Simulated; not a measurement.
# CoO3La, r2SCAN: a self-consistent calculation at fixed positions

Program: an electronic-structure code (development build), plane waves with its own PAW datasets. The cell is a known structure type with other elements put in, at an estimated volume. It was generated, and needn't be a real material.

## Input

Lengths are in Å, energies in eV and positions fractional. Keys for the starting density, mixing and convergence are left out.

```yaml
crystal:
  lattice:
    - [3.96897334, 0.0, 0.0]
    - [0.0, 3.96897334, 0.0]
    - [0.0, 0.0, 3.96897334]
  atoms:
    - { symbol: Co, position: [0.0, 0.0, 0.0], spin: 4.0 }
    - { symbol: O, position: [0.5, 0.0, 0.0] }
    - { symbol: O, position: [0.0, 0.5, 0.0] }
    - { symbol: O, position: [0.0, 0.0, 0.5] }
    - { symbol: La, position: [0.5, 0.5, 0.5] }
kpoints:
  mp_grid: { grid: [5, 5, 5], shift: [0.0, 0.0, 0.0] }
magnetization:
  spin_polarized: true
scf:
  occupations: { method: gaussian, width: 0.0436 }
hamiltonian:
  pseudopotentials: { kind: paw }
  xc: r2scan
basis:
  ecutwfc: 500
```

## Result

- Free energy: -13106.3156 eV per cell, -2621.2631 eV per atom (its zero depends on the PAW datasets)
- Energy extrapolated to zero smearing: -13106.3144 eV per cell
- Valence electrons: 46
- k-points at the start of the run: 63 (the crystal's symmetry wasn't imposed)
- Spin: collinear
- Total spin moment of the cell: about 2.3 μB

Electrons near each atom are the smooth valence density's integral over a sphere (radii in Å: Co 1.39, O 0.95, La 1.40). The spheres may overlap, only waves up to 11 Å⁻¹ are summed, and the values aren't ionic charges. The spin moments are the program's own, from other spheres that don't overlap.

| Atom | Electrons | Spin moment, μB |
|---|---|---|
| Co 1 | 17.07 | 2.06 |
| O 2 | 5.68 | 0.02 |
| O 3 | 5.68 | 0.02 |
| O 4 | 5.68 | 0.02 |
| La 5 | 7.99 | 0.00 |

Long-wave Fourier components of the smooth valence density, as its integral over the cell times exp(-iG·r), in electrons:

| h k l | d, Å | Re | Im |
|---|---|---|---|
| 0 0 1 | 3.969 | 13.3 | 0.00 |
| 0 1 0 | 3.969 | 13.3 | 0.00 |
| 1 0 0 | 3.969 | 13.3 | 0.00 |
| 0 1 1 | 2.807 | 11.1 | 0.00 |
| 0 1 -1 | 2.807 | 11.2 | 0.00 |
| 1 0 1 | 2.807 | 11.1 | 0.00 |
| 1 0 -1 | 2.807 | 11.2 | 0.00 |
| 1 1 0 | 2.807 | 11.2 | 0.00 |
| 1 -1 0 | 2.807 | 11.1 | 0.00 |
| 1 1 1 | 2.292 | -2.43 | 0.00 |
| 1 1 -1 | 2.292 | -2.40 | 0.00 |
| 1 -1 1 | 2.292 | -2.43 | 0.00 |
| 1 -1 -1 | 2.292 | -2.43 | 0.00 |
| 0 0 2 | 1.984 | 19.7 | 0.00 |

This state isn't known to be the ground state.
